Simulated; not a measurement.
# Cs2Co2Cl6, r2SCAN: a self-consistent calculation at fixed positions

Program: an electronic-structure code (development build), plane waves with its own PAW datasets. The cell is disordered. It was generated, and needn't be a real material.

## Input

Lengths are in Å, energies in eV and positions fractional. Keys for the starting density, mixing and convergence are left out.

```yaml
crystal:
  lattice:
    - [6.954989, -0.434425, -0.361304]
    - [0.996009, 6.093693, -0.104244]
    - [0.979353, -1.727157, 6.978902]
  atoms:
    - { symbol: Cs, position: [0.293748, 0.10018, 0.774508] }
    - { symbol: Cs, position: [0.947122, 0.685166, 0.164627] }
    - { symbol: Co, position: [0.716974, 0.178226, 0.037295] }
    - { symbol: Co, position: [0.412626, 0.48194, 0.286979] }
    - { symbol: Cl, position: [0.239766, 0.108036, 0.260802] }
    - { symbol: Cl, position: [0.920566, 0.303578, 0.450321] }
    - { symbol: Cl, position: [0.609984, 0.139409, 0.392266] }
    - { symbol: Cl, position: [0.122076, 0.605768, 0.578015] }
    - { symbol: Cl, position: [0.750186, 0.807105, 0.75089] }
    - { symbol: Cl, position: [0.47549, 0.778188, 0.065005] }
kpoints:
  mp_grid: { grid: [3, 3, 3], shift: [0.0, 0.5, 0.5] }
magnetization:
  spin_polarized: false
scf:
  occupations: { method: fermi_dirac }
  lower_state_search: "off"
hamiltonian:
  pseudopotentials: { kind: paw }
  xc: r2scan
basis:
  ecutwfc: 500
```

## Result

- Free energy: -28136.4162 eV per cell, -2813.6416 eV per atom (its zero depends on the PAW datasets)
- Energy extrapolated to zero smearing: -28136.1883 eV per cell
- Valence electrons: 94
- k-points at the start of the run: 14
- Spin: not polarised

Electrons near each atom are the smooth valence density's integral over a sphere (radii in Å: Cs 1.40, Co 1.39, Cl 1.28). The spheres may overlap, only waves up to 11 Å⁻¹ are summed, and the values aren't ionic charges.

| Atom | Electrons |
|---|---|
| Cs 1 | 6.68 |
| Cs 2 | 6.69 |
| Co 3 | 15.84 |
| Co 4 | 15.83 |
| Cl 5 | 6.15 |
| Cl 6 | 6.10 |
| Cl 7 | 6.13 |
| Cl 8 | 6.17 |
| Cl 9 | 6.15 |
| Cl 10 | 6.14 |

Long-wave Fourier components of the smooth valence density, as its integral over the cell times exp(-iG·r), in electrons:

| h k l | d, Å | Re | Im |
|---|---|---|---|
| 0 0 1 | 7.006 | 5.51 | -23.4 |
| 1 0 0 | 6.887 | -12.7 | 4.48 |
| 0 1 0 | 5.962 | -1.05 | -12.2 |
| 1 0 1 | 5.255 | -11.2 | 25.8 |
| 0 1 -1 | 5.204 | 22.2 | -13.2 |
| 1 1 0 | 4.821 | 7.07 | 16.5 |
| 1 0 -1 | 4.627 | -3.47 | 2.05 |
| 1 -1 0 | 4.248 | -6.49 | 5.59 |
| 1 1 -1 | 4.186 | -2.20 | 16.9 |
| 1 -1 1 | 4.118 | -2.81 | -3.14 |
| 0 1 1 | 4.080 | 2.86 | 11.0 |
| 1 1 1 | 3.787 | 13.9 | -15.9 |
| 0 0 2 | 3.503 | -4.49 | -1.99 |
| 2 0 0 | 3.443 | -7.57 | 6.74 |

This state isn't known to be the ground state.
